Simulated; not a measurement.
# CdAg2S4Sb, PBE: a self-consistent calculation at fixed positions

Program: an electronic-structure code (development build), plane waves with its own PAW datasets. The cell is a known structure type with other elements put in, at an estimated volume. It was generated, and needn't be a real material.

## Input

Lengths are in Å, energies in eV and positions fractional. Keys for the starting density, mixing and convergence are left out.

```yaml
crystal:
  lattice:
    - [-3.368162, 3.368162, 4.127295]
    - [3.368162, -3.368162, 4.127295]
    - [3.368162, 3.368162, -4.127295]
  atoms:
    - { symbol: Cd, position: [0.0, 0.0, 0.0] }
    - { symbol: Ag, position: [0.75, 0.25, 0.5] }
    - { symbol: Ag, position: [0.25, 0.75, 0.5] }
    - { symbol: S, position: [0.857, 0.459, 0.0] }
    - { symbol: S, position: [0.541, 0.541, 0.398] }
    - { symbol: S, position: [0.459, 0.857, 0.0] }
    - { symbol: S, position: [0.143, 0.143, 0.602] }
    - { symbol: Sb, position: [0.5, 0.5, 0.0] }
kpoints:
  mp_grid: { grid: [4, 4, 4], shift: [0.5, 0.5, 0.5] }
magnetization:
  spin_polarized: false
scf:
  occupations: { method: fermi_dirac }
  lower_state_search: "off"
hamiltonian:
  pseudopotentials: { kind: paw }
  xc: pbe
basis:
  ecutwfc: 420
```

## Result

- Free energy: -33528.1671 eV per cell, -4191.0209 eV per atom (its zero depends on the PAW datasets)
- Energy extrapolated to zero smearing: -33528.1332 eV per cell
- Valence electrons: 97
- k-points at the start of the run: 11
- Spin: not polarised

Electrons near each atom are the smooth valence density's integral over a sphere (radii in Å: Cd 1.40, Ag 1.40, S 1.32, Sb 1.40). The spheres may overlap, only waves up to 11 Å⁻¹ are summed, and the values aren't ionic charges.

| Atom | Electrons |
|---|---|
| Cd 1 | 18.48 |
| Ag 2 | 18.04 |
| Ag 3 | 18.04 |
| S 4 | 5.39 |
| S 5 | 5.39 |
| S 6 | 5.39 |
| S 7 | 5.39 |
| Sb 8 | 13.46 |

Long-wave Fourier components of the smooth valence density, as its integral over the cell times exp(-iG·r), in electrons:

| h k l | d, Å | Re | Im |
|---|---|---|---|
| 0 1 0 | 5.219 | 2.01 | 0.00 |
| 0 1 -1 | 5.219 | 2.01 | 0.00 |
| 1 0 0 | 5.219 | 2.01 | 0.00 |
| 1 0 -1 | 5.219 | 2.01 | 0.00 |
| 0 0 1 | 4.763 | -1.78 | 0.00 |
| 1 -1 0 | 4.763 | -1.78 | 0.00 |
| 1 1 -1 | 4.127 | -9.62 | 0.00 |
| 1 -1 1 | 3.368 | 41.3 | 0.00 |
| 1 -1 -1 | 3.368 | 41.3 | 0.00 |
| 0 2 -1 | 3.119 | 48.3 | 9.26 |
| 1 1 0 | 3.119 | 48.3 | -9.26 |
| 1 1 -2 | 3.119 | 48.3 | -9.26 |
| 2 0 -1 | 3.119 | 48.3 | 9.26 |
| 0 1 1 | 2.830 | 5.84 | 4.65 |

This state isn't known to be the ground state.
